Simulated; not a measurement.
# Al8Pb3N4, r2SCAN: a self-consistent calculation at fixed positions

Program: an electronic-structure code (development build), plane waves with its own PAW datasets. The cell is a known structure type with other elements put in, at an estimated volume. It was generated, and needn't be a real material.

## Input

Lengths are in Å, energies in eV and positions fractional. Keys for the starting density, mixing and convergence are left out.

```yaml
crystal:
  lattice:
    - [3.643018, 0.0, 0.0]
    - [-1.821509, 3.154949, 0.0]
    - [0.0, -2.103295, 20.830211]
  atoms:
    - { symbol: Al, position: [0.6852, 0.3704, 0.0556] }
    - { symbol: Al, position: [0.2268, 0.4536, 0.6804] }
    - { symbol: Pb, position: [0.1898, 0.3796, 0.5694] }
    - { symbol: Al, position: [0.9365, 0.873, 0.8095] }
    - { symbol: Al, position: [0.0633, 0.1266, 0.1899] }
    - { symbol: "N", position: [0.7212, 0.4424, 0.1636] }
    - { symbol: Al, position: [0.8522, 0.7044, 0.5566] }
    - { symbol: Pb, position: [0.8112, 0.6224, 0.4336] }
    - { symbol: Al, position: [0.315, 0.63, 0.945] }
    - { symbol: "N", position: [0.2788, 0.5576, 0.8364] }
    - { symbol: Al, position: [0.1494, 0.2988, 0.4482] }
    - { symbol: "N", position: [0.0993, 0.1986, 0.2979] }
    - { symbol: Pb, position: [0.0, 0.0, 0.0] }
    - { symbol: "N", position: [0.9005, 0.801, 0.7015] }
    - { symbol: Al, position: [0.7752, 0.5504, 0.3256] }
kpoints:
  mp_grid: { grid: [6, 6, 1], shift: [0.0, 0.5, 0.5] }
magnetization:
  spin_polarized: false
scf:
  occupations: { method: fermi_dirac }
  lower_state_search: "off"
hamiltonian:
  pseudopotentials: { kind: paw }
  xc: r2scan
basis:
  ecutwfc: 500
```

## Result

- Free energy: -41607.2515 eV per cell, -2773.8168 eV per atom (its zero depends on the PAW datasets)
- Energy extrapolated to zero smearing: -41607.2205 eV per cell
- Valence electrons: 86
- k-points at the start of the run: 12
- Spin: not polarised

Electrons near each atom are the smooth valence density's integral over a sphere (radii in Å: Al 1.40, Pb 1.40, N 1.02). The spheres may overlap, only waves up to 11 Å⁻¹ are summed, and the values aren't ionic charges.

| Atom | Electrons |
|---|---|
| Al 1 | 2.57 |
| Al 2 | 2.30 |
| Pb 3 | 13.40 |
| Al 4 | 1.91 |
| Al 5 | 1.90 |
| N 6 | 4.71 |
| Al 7 | 3.89 |
| Pb 8 | 13.40 |
| Al 9 | 2.58 |
| N 10 | 4.71 |
| Al 11 | 3.88 |
| N 12 | 4.73 |
| Pb 13 | 13.07 |
| N 14 | 4.76 |
| Al 15 | 2.32 |

Long-wave Fourier components of the smooth valence density, as its integral over the cell times exp(-iG·r), in electrons:

| h k l | d, Å | Re | Im |
|---|---|---|---|
| 0 0 1 | 20.830 | -9.63 | 0.35 |
| 0 0 2 | 10.415 | 19.1 | -0.39 |
| 0 0 3 | 6.943 | 3.56 | 0.10 |
| 0 0 4 | 5.208 | 6.97 | 0.13 |
| 0 0 5 | 4.166 | 16.1 | -0.43 |
| 0 0 6 | 3.472 | 4.46 | 0.81 |
| 0 1 -1 | 3.151 | 19.9 | 0.02 |
| 1 0 0 | 3.151 | 19.9 | -0.02 |
| 1 -1 0 | 3.151 | 19.9 | 0.02 |
| 0 1 0 | 3.139 | -9.57 | 0.09 |
| 1 0 -1 | 3.139 | -9.54 | -0.09 |
| 1 -1 1 | 3.139 | -9.54 | 0.09 |
| 0 1 -2 | 3.092 | 7.79 | 0.01 |
| 1 0 1 | 3.092 | 7.81 | -0.01 |

This state isn't known to be the ground state.
